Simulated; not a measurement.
# Nb3Mn3Si3, a composed functional +U: a self-consistent calculation at fixed positions

Program: an electronic-structure code (development build), plane waves with its own PAW datasets. The cell is strained, with displaced atoms. It was generated, and needn't be a real material.

## Input

Lengths are in Å, energies in eV and positions fractional. Keys for the starting density, mixing and convergence are left out.

```yaml
crystal:
  lattice:
    - [6.415444, -0.001172, 0.025692]
    - [-3.208737, 5.567136, -0.022387]
    - [0.014227, -0.006101, 3.548931]
  atoms:
    - { symbol: Nb, position: [0.588797, 0.002141, 0.510987] }
    - { symbol: Nb, position: [0.415705, 0.410176, 0.493303] }
    - { symbol: Nb, position: [0.997544, 0.589496, 0.487823] }
    - { symbol: Mn, position: [0.24127, 0.995457, 0.994014] }
    - { symbol: Mn, position: [0.75979, 0.764085, 0.977744] }
    - { symbol: Mn, position: [0.997129, 0.244332, 0.988307] }
    - { symbol: Si, position: [0.33093, 0.651692, 0.999212] }
    - { symbol: Si, position: [0.664736, 0.331197, 0.999339] }
    - { symbol: Si, position: [0.99577, 0.001549, 0.512749] }
kpoints:
  mp_grid: { grid: [3, 3, 5], shift: [0.5, 0.5, 0.0] }
magnetization:
  spin_polarized: false
scf:
  occupations: { method: fermi_dirac }
  lower_state_search: "off"
hamiltonian:
  pseudopotentials: { kind: paw }
  xc: { exchange: { pbe: 0.8, slater: 0.2 }, correlation: lyp }
  hubbard:
    projectors: all-electron-ortho-atomic
    sites:
      - { species: Mn, l: d, u_eff: 4.37 }
      - { species: Nb, l: d, u_eff: 1.82 }
basis:
  ecutwfc: 420
```

## Result

- Free energy: -27073.0927 eV per cell, -3008.1214 eV per atom (its zero depends on the PAW datasets)
- Energy extrapolated to zero smearing: -27073.0035 eV per cell
- Valence electrons: 96
- k-points at the start of the run: 23
- Spin: not polarised

Electrons near each atom are the smooth valence density's integral over a sphere (radii in Å: Nb 1.40, Mn 1.40, Si 1.40). The spheres may overlap, only waves up to 11 Å⁻¹ are summed, and the values aren't ionic charges.

| Atom | Electrons |
|---|---|
| Nb 1 | 11.40 |
| Nb 2 | 11.43 |
| Nb 3 | 11.39 |
| Mn 4 | 14.94 |
| Mn 5 | 15.01 |
| Mn 6 | 15.03 |
| Si 7 | 3.96 |
| Si 8 | 4.00 |
| Si 9 | 4.23 |

Eigenvalues of the Hubbard occupation matrices (for one spin):

- Nb 1 4d: 0.37 0.43 0.44 0.46 0.52
- Nb 2 4d: 0.36 0.43 0.44 0.49 0.52
- Nb 3 4d: 0.36 0.42 0.45 0.47 0.52
- Mn 4 3d: 0.21 0.43 0.76 0.80 0.81
- Mn 5 3d: 0.22 0.45 0.76 0.79 0.80
- Mn 6 3d: 0.22 0.50 0.73 0.78 0.80

Long-wave Fourier components of the smooth valence density, as its integral over the cell times exp(-iG·r), in electrons:

| h k l | d, Å | Re | Im |
|---|---|---|---|
| 0 1 0 | 5.566 | 7.55 | -0.02 |
| 1 -1 0 | 5.559 | 6.85 | -0.08 |
| 1 0 0 | 5.558 | 7.45 | 0.70 |
| 0 0 1 | 3.549 | 12.2 | 2.68 |
| 1 -2 0 | 3.213 | -14.9 | -6.91 |
| 1 1 0 | 3.212 | -14.2 | -5.64 |
| 2 -1 0 | 3.208 | -15.6 | 6.86 |
| 1 -1 1 | 3.003 | 12.4 | 2.05 |
| 1 0 1 | 2.998 | 12.8 | 0.10 |
| 0 1 -1 | 2.997 | 14.7 | -1.58 |
| 0 1 1 | 2.988 | 13.5 | 2.06 |
| 1 0 -1 | 2.984 | 15.7 | -0.53 |
| 1 -1 -1 | 2.980 | 14.2 | -0.65 |
| 0 2 0 | 2.783 | 1.84 | 1.37 |

This state isn't known to be the ground state.
